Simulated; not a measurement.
# La2Br3, r2SCAN: a self-consistent calculation at fixed positions

Program: an electronic-structure code (development build), plane waves with its own PAW datasets. The cell is a known structure type with other elements put in, then strained and with its atoms displaced. It was generated, and needn't be a real material.

## Input

Lengths are in Å, energies in eV and positions fractional. Keys for the starting density, mixing and convergence are left out.

```yaml
crystal:
  lattice:
    - [4.894101, 0.003013, -0.004666]
    - [-2.444441, 4.226489, -0.002599]
    - [-0.007267, -0.008869, 7.629582]
  atoms:
    - { symbol: La, position: [0.337974, 0.65214, 0.250896] }
    - { symbol: La, position: [0.684533, 0.33415, 0.751175] }
    - { symbol: Br, position: [0.249029, 0.257023, 0.997444] }
    - { symbol: Br, position: [0.738492, 0.98728, 0.003128] }
    - { symbol: Br, position: [0.985507, 0.741046, 0.999814] }
kpoints:
  mp_grid: { grid: [4, 4, 3], shift: [0.0, 0.0, 0.5] }
magnetization:
  spin_polarized: false
scf:
  occupations: { method: methfessel_paxton, width: 0.0301 }
  lower_state_search: "off"
hamiltonian:
  pseudopotentials: { kind: paw }
  xc: r2scan
basis:
  ecutwfc: 500
```

## Result

- Free energy: -20898.9119 eV per cell, -4179.7824 eV per atom (its zero depends on the PAW datasets)
- Energy extrapolated to zero smearing: -20898.9118 eV per cell
- Valence electrons: 43
- k-points at the start of the run: 26
- Spin: not polarised

Electrons near each atom are the smooth valence density's integral over a sphere (radii in Å: La 1.40, Br 1.40). The spheres may overlap, only waves up to 11 Å⁻¹ are summed, and the values aren't ionic charges.

| Atom | Electrons |
|---|---|
| La 1 | 8.35 |
| La 2 | 8.35 |
| Br 3 | 7.03 |
| Br 4 | 7.15 |
| Br 5 | 7.11 |

Long-wave Fourier components of the smooth valence density, as its integral over the cell times exp(-iG·r), in electrons:

| h k l | d, Å | Re | Im |
|---|---|---|---|
| 0 0 1 | 7.630 | 18.2 | -0.01 |
| 1 0 0 | 4.238 | -1.72 | 0.79 |
| 1 -1 0 | 4.234 | -1.56 | 0.92 |
| 0 1 0 | 4.228 | -2.83 | 0.06 |
| 0 0 2 | 3.815 | 1.08 | 0.12 |
| 1 0 -1 | 3.709 | 12.8 | -0.30 |
| 1 -1 -1 | 3.703 | -5.65 | 1.16 |
| 0 1 -1 | 3.702 | -5.90 | -0.07 |
| 1 -1 1 | 3.701 | 13.1 | -0.86 |
| 1 0 1 | 3.700 | -6.06 | 1.10 |
| 0 1 1 | 3.695 | 12.2 | 0.53 |
| 1 0 -2 | 2.839 | 5.74 | -0.04 |
| 0 1 -2 | 2.836 | 5.83 | 0.52 |
| 1 -1 -2 | 2.835 | 5.83 | -0.29 |

This state isn't known to be the ground state.
